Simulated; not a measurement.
# CdSnNa2S4, PBE: a self-consistent calculation at fixed positions

Program: an electronic-structure code (development build), plane waves with its own PAW datasets. The cell is strained, with displaced atoms. It was generated, and needn't be a real material. It carries a charge of +1 e.

## Input

Lengths are in Å, energies in eV and positions fractional. Keys for the starting density, mixing and convergence are left out.

```yaml
crystal:
  lattice:
    - [4.556164, 4.628998, -0.005738]
    - [4.549441, -4.622374, -0.036911]
    - [4.581252, -0.012155, -4.622444]
  atoms:
    - { symbol: Cd, position: [0.039881, 0.969109, 0.473316] }
    - { symbol: Sn, position: [0.265848, 0.76628, 0.992009] }
    - { symbol: Na, position: [0.854533, 0.221078, 0.955189] }
    - { symbol: Na, position: [0.554068, 0.481176, 0.488985] }
    - { symbol: S, position: [0.619457, 0.849039, 0.955418] }
    - { symbol: S, position: [0.118432, 0.345821, 0.085316] }
    - { symbol: S, position: [0.289075, 0.059178, 0.586652] }
    - { symbol: S, position: [0.935656, 0.674375, 0.452632] }
kpoints:
  mp_grid: { grid: [4, 4, 4], shift: [0.0, 0.5, 0.5] }
magnetization:
  spin_polarized: false
scf:
  occupations: { method: fermi_dirac, width: 0.0508 }
  lower_state_search: "off"
hamiltonian:
  pseudopotentials: { kind: paw }
  xc: pbe
total_charge: 1
basis:
  ecutwfc: 420
```

## Result

- Free energy: -20868.2625 eV per cell, -2608.5328 eV per atom (its zero depends on the PAW datasets)
- Energy extrapolated to zero smearing: -20868.2306 eV per cell
- Valence electrons: 75
- k-points at the start of the run: 32
- Spin: not polarised

Electrons near each atom are the smooth valence density's integral over a sphere (radii in Å: Cd 1.40, Sn 1.40, Na 1.40, S 1.32). The spheres may overlap, only waves up to 11 Å⁻¹ are summed, and the values aren't ionic charges.

| Atom | Electrons |
|---|---|
| Cd 1 | 19.31 |
| Sn 2 | 12.51 |
| Na 3 | 8.25 |
| Na 4 | 8.24 |
| S 5 | 5.37 |
| S 6 | 5.35 |
| S 7 | 5.46 |
| S 8 | 5.56 |

Long-wave Fourier components of the smooth valence density, as the integral over the cell of the density times exp(-iG·r), in electrons:

| h k l | d, Å | Re | Im |
|---|---|---|---|
| 0 1 1 | 5.332 | -6.55 | 2.40 |
| 1 0 1 | 5.314 | -10.3 | -6.70 |
| 1 0 0 | 5.298 | 16.1 | -9.28 |
| 0 1 0 | 5.270 | 13.9 | 8.18 |
| 1 -1 0 | 4.626 | 7.40 | -4.82 |
| 0 0 1 | 4.601 | -5.92 | -0.67 |
| 1 1 1 | 4.553 | -6.01 | -4.35 |
| 1 -1 -1 | 3.273 | -29.9 | 29.0 |
| 1 1 2 | 3.254 | 25.6 | 3.93 |
| 1 -1 1 | 3.251 | -32.3 | 20.7 |
| 2 0 1 | 3.247 | -30.9 | 4.87 |
| 0 2 1 | 3.242 | -33.5 | -1.11 |
| 1 1 0 | 3.219 | 25.4 | -8.92 |
| 1 -2 -1 | 2.791 | -9.70 | 9.17 |

This state isn't known to be the ground state.
